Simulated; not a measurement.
# Cu2Sb2Mg2, PBE: a self-consistent calculation at fixed positions

Program: an electronic-structure code (development build), plane waves with its own PAW datasets. The cell is a known structure type with other elements put in, at an estimated volume. It was generated, and needn't be a real material.

## Input

Lengths are in Å, energies in eV and positions fractional. Keys for the starting density, mixing and convergence are left out.

```yaml
crystal:
  lattice:
    - [4.173906, 0.0, 0.0]
    - [0.0, 4.173906, 0.0]
    - [0.0, 0.0, 6.573295]
  atoms:
    - { symbol: Cu, position: [0.0, 0.0, 0.0] }
    - { symbol: Cu, position: [0.5, 0.5, 0.0] }
    - { symbol: Sb, position: [0.5, 0.0, 0.665] }
    - { symbol: Sb, position: [0.0, 0.5, 0.335] }
    - { symbol: Mg, position: [0.5, 0.0, 0.25] }
    - { symbol: Mg, position: [0.0, 0.5, 0.75] }
kpoints:
  mp_grid: { grid: [4, 4, 3], shift: [0.0, 0.0, 0.5] }
magnetization:
  spin_polarized: false
scf:
  occupations: { method: gaussian, width: 0.0504 }
  lower_state_search: "off"
hamiltonian:
  pseudopotentials: { kind: paw }
  xc: pbe
basis:
  ecutwfc: 420
```

## Result

- Free energy: -30066.7558 eV per cell, -5011.1260 eV per atom (its zero depends on the PAW datasets)
- Energy extrapolated to zero smearing: -30066.7536 eV per cell
- Valence electrons: 88
- k-points at the start of the run: 12
- Spin: not polarised

Electrons near each atom are the smooth valence density's integral over a sphere (radii in Å: Cu 1.40, Sb 1.40, Mg 1.40). The spheres may overlap, only waves up to 11 Å⁻¹ are summed, and the values aren't ionic charges.

| Atom | Electrons |
|---|---|
| Cu 1 | 18.42 |
| Cu 2 | 18.42 |
| Sb 3 | 13.15 |
| Sb 4 | 13.15 |
| Mg 5 | 9.17 |
| Mg 6 | 9.17 |

Long-wave Fourier components of the smooth valence density, as the integral over the cell of the density times exp(-iG·r), in electrons:

| h k l | d, Å | Re | Im |
|---|---|---|---|
| 0 0 1 | 6.573 | 22.3 | 0.00 |
| 0 1 1 | 3.524 | 0.00 | 2.11 |
| 0 1 -1 | 3.524 | 0.00 | -2.11 |
| 1 0 1 | 3.524 | 0.00 | -2.11 |
| 1 0 -1 | 3.524 | 0.00 | 2.11 |
| 0 0 2 | 3.287 | 6.36 | 0.00 |
| 1 1 0 | 2.951 | -2.61 | 0.00 |
| 1 -1 0 | 2.951 | -2.61 | 0.00 |
| 1 1 1 | 2.692 | 35.8 | 0.00 |
| 1 1 -1 | 2.692 | 35.8 | 0.00 |
| 1 -1 1 | 2.692 | 35.8 | 0.00 |
| 1 -1 -1 | 2.692 | 35.8 | 0.00 |
| 0 1 2 | 2.582 | 0.00 | -13.6 |
| 0 1 -2 | 2.582 | 0.00 | 13.6 |

This state isn't known to be the ground state.
